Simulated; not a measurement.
# B2YCo3, BLYP: a self-consistent calculation at fixed positions

Program: an electronic-structure code (development build), plane waves with its own PAW datasets. The cell is strained, with displaced atoms. It was generated, and needn't be a real material.

## Input

Lengths are in Å, energies in eV and positions fractional. Keys for the starting density, mixing and convergence are left out.

```yaml
crystal:
  lattice:
    - [5.055388, 0.084279, -0.045594]
    - [-2.454706, 4.321389, 0.003256]
    - [-0.027521, -0.01362, 3.037705]
  atoms:
    - { symbol: B, position: [0.333394, 0.668318, 0.988281] }
    - { symbol: B, position: [0.656558, 0.33084, 0.999563] }
    - { symbol: "Y", position: [0.002033, 9.1e-05, 0.006142] }
    - { symbol: Co, position: [0.509315, 0.009369, 0.49595] }
    - { symbol: Co, position: [0.489606, 0.502702, 0.520174] }
    - { symbol: Co, position: [0.997658, 0.491432, 0.504636] }
kpoints:
  mp_grid: { grid: [4, 4, 6], shift: [0.0, 0.0, 0.0] }
magnetization:
  spin_polarized: false
scf:
  occupations: { method: fermi_dirac }
  lower_state_search: "off"
hamiltonian:
  pseudopotentials: { kind: paw }
  xc: blyp
basis:
  ecutwfc: 420
```

## Result

- Free energy: -19579.1299 eV per cell, -3263.1883 eV per atom (its zero depends on the PAW datasets)
- Energy extrapolated to zero smearing: -19579.0750 eV per cell
- Valence electrons: 68
- k-points at the start of the run: 52
- Spin: not polarised

Electrons near each atom are the smooth valence density's integral over a sphere (radii in Å: B 1.15, Y 1.40, Co 1.39). The spheres may overlap, only waves up to 11 Å⁻¹ are summed, and the values aren't ionic charges.

| Atom | Electrons |
|---|---|
| B 1 | 3.00 |
| B 2 | 2.98 |
| Y 3 | 9.00 |
| Co 4 | 17.33 |
| Co 5 | 17.38 |
| Co 6 | 17.25 |

Long-wave Fourier components of the smooth valence density, as its integral over the cell times exp(-iG·r), in electrons:

| h k l | d, Å | Re | Im |
|---|---|---|---|
| 1 0 0 | 4.437 | -9.34 | -0.05 |
| 0 1 0 | 4.362 | -9.22 | -1.42 |
| 1 -1 0 | 4.310 | -9.23 | 1.62 |
| 0 0 1 | 3.037 | -29.9 | 1.59 |
| 1 1 0 | 2.557 | -5.18 | 1.15 |
| 1 0 -1 | 2.530 | 14.3 | 0.86 |
| 2 -1 0 | 2.526 | -5.21 | -2.05 |
| 0 1 -1 | 2.502 | 14.6 | 3.38 |
| 1 -1 -1 | 2.496 | 14.9 | -2.66 |
| 1 -2 0 | 2.485 | -5.33 | -2.86 |
| 1 0 1 | 2.483 | 14.4 | -1.20 |
| 0 1 1 | 2.483 | 14.3 | -1.19 |
| 1 -1 1 | 2.470 | 14.3 | -0.25 |
| 2 0 0 | 2.218 | 33.8 | 0.32 |

This state isn't known to be the ground state.
